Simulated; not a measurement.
# Br3PbCs, r2SCAN with spin-orbit coupling: a self-consistent calculation at fixed positions

Program: an electronic-structure code (development build), plane waves with its own PAW datasets. The cell matches entry 1533063 of the Crystallography Open Database, at 1.031 times its volume per atom.

## Input

Lengths are in Å, energies in eV and positions fractional. Keys for the starting density, mixing and convergence are left out.

```yaml
crystal:
  lattice:
    - [5.930842, 0.0, 0.0]
    - [0.0, 5.930842, 0.0]
    - [0.0, 0.0, 5.930842]
  atoms:
    - { symbol: Br, position: [0.0, 0.5, 0.5] }
    - { symbol: Br, position: [0.5, 0.0, 0.5] }
    - { symbol: Br, position: [0.5, 0.5, 0.0] }
    - { symbol: Pb, position: [0.5, 0.5, 0.5] }
    - { symbol: Cs, position: [0.0, 0.0, 0.0] }
kpoints:
  mp_grid: { grid: [3, 3, 3], shift: [0.5, 0.5, 0.5] }
magnetization:
  noncollinear: true
  spin_orbit: true
scf:
  occupations: { method: cold, width: 0.2904 }
hamiltonian:
  pseudopotentials: { kind: paw_fr }
  xc: r2scan
basis:
  ecutwfc: 500
```

## Result

- Free energy: -25935.8784 eV per cell, -5187.1757 eV per atom (its zero depends on the PAW datasets)
- Energy extrapolated to zero smearing: -25935.8790 eV per cell
- Valence electrons: 44
- k-points at the start of the run: 4
- Spin: spinor wavefunctions, with every site's spin moment under 0.01 μB

Electrons near each atom are the smooth valence density's integral over a sphere (radii in Å: Br 1.40, Pb 1.40, Cs 1.40). The spheres may overlap, only waves up to 11 Å⁻¹ are summed, and the values aren't ionic charges.

| Atom | Electrons |
|---|---|
| Br 1 | 6.09 |
| Br 2 | 6.09 |
| Br 3 | 6.09 |
| Pb 4 | 11.83 |
| Cs 5 | 6.66 |

Long-wave Fourier components of the smooth valence density, as its integral over the cell times exp(-iG·r), in electrons:

| h k l | d, Å | Re | Im |
|---|---|---|---|
| 0 0 1 | 5.931 | -10.7 | 0.00 |
| 0 1 0 | 5.931 | -10.7 | 0.00 |
| 1 0 0 | 5.931 | -10.7 | 0.00 |
| 0 1 1 | 4.194 | 9.97 | 0.00 |
| 0 1 -1 | 4.194 | 9.97 | 0.00 |
| 1 0 1 | 4.194 | 9.97 | 0.00 |
| 1 0 -1 | 4.194 | 9.97 | 0.00 |
| 1 1 0 | 4.194 | 9.97 | 0.00 |
| 1 -1 0 | 4.194 | 9.97 | 0.00 |
| 1 1 1 | 3.424 | 6.15 | 0.00 |
| 1 1 -1 | 3.424 | 6.15 | 0.00 |
| 1 -1 1 | 3.424 | 6.15 | 0.00 |
| 1 -1 -1 | 3.424 | 6.15 | 0.00 |
| 0 0 2 | 2.965 | 18.8 | 0.00 |

This state isn't known to be the ground state.
